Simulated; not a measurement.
# Mg2Au2, r2SCAN: a self-consistent calculation at fixed positions

Program: an electronic-structure code (development build), plane waves with its own PAW datasets. The cell is a known structure type with other elements put in, at an estimated volume. It was generated, and needn't be a real material.

## Input

Lengths are in Å, energies in eV and positions fractional. Keys for the starting density, mixing and convergence are left out.

```yaml
crystal:
  lattice:
    - [4.322954, 0.0, 0.0]
    - [0.0, 4.322954, 0.0]
    - [0.0, 0.0, 4.145505]
  atoms:
    - { symbol: Mg, position: [0.0, 0.5, 0.5] }
    - { symbol: Mg, position: [0.5, 0.0, 0.5] }
    - { symbol: Au, position: [0.0, 0.0, 0.0] }
    - { symbol: Au, position: [0.5, 0.5, 0.0] }
kpoints:
  mp_grid: { grid: [4, 4, 4], shift: [0.0, 0.0, 0.5] }
magnetization:
  spin_polarized: false
scf:
  occupations: { method: cold, width: 0.1829 }
  lower_state_search: "off"
hamiltonian:
  pseudopotentials: { kind: paw }
  xc: r2scan
basis:
  ecutwfc: 500
```

## Result

- Free energy: -30181.8159 eV per cell, -7545.4540 eV per atom (its zero depends on the PAW datasets)
- Energy extrapolated to zero smearing: -30181.8131 eV per cell
- Valence electrons: 58
- k-points at the start of the run: 12
- Spin: not polarised

Electrons near each atom are the smooth valence density's integral over a sphere (radii in Å: Mg 1.40, Au 1.40). The spheres may overlap, only waves up to 11 Å⁻¹ are summed, and the values aren't ionic charges.

| Atom | Electrons |
|---|---|
| Mg 1 | 8.87 |
| Mg 2 | 8.87 |
| Au 3 | 17.81 |
| Au 4 | 17.81 |

Long-wave Fourier components of the smooth valence density, as the integral over the cell of the density times exp(-iG·r), in electrons:

| h k l | d, Å | Re | Im |
|---|---|---|---|
| 0 0 1 | 4.146 | 13.2 | 0.00 |
| 1 1 0 | 3.057 | 9.65 | 0.00 |
| 1 -1 0 | 3.057 | 9.65 | 0.00 |
| 1 1 1 | 2.460 | 31.8 | 0.00 |
| 1 1 -1 | 2.460 | 31.8 | 0.00 |
| 1 -1 1 | 2.460 | 31.8 | 0.00 |
| 1 -1 -1 | 2.460 | 31.8 | 0.00 |
| 0 2 0 | 2.162 | 28.0 | 0.00 |
| 2 0 0 | 2.162 | 28.0 | 0.00 |
| 0 0 2 | 2.073 | 26.7 | 0.00 |
| 0 2 1 | 1.917 | 1.80 | 0.00 |
| 0 2 -1 | 1.917 | 1.80 | 0.00 |
| 2 0 1 | 1.917 | 1.80 | 0.00 |
| 2 0 -1 | 1.917 | 1.80 | 0.00 |

This state isn't known to be the ground state.
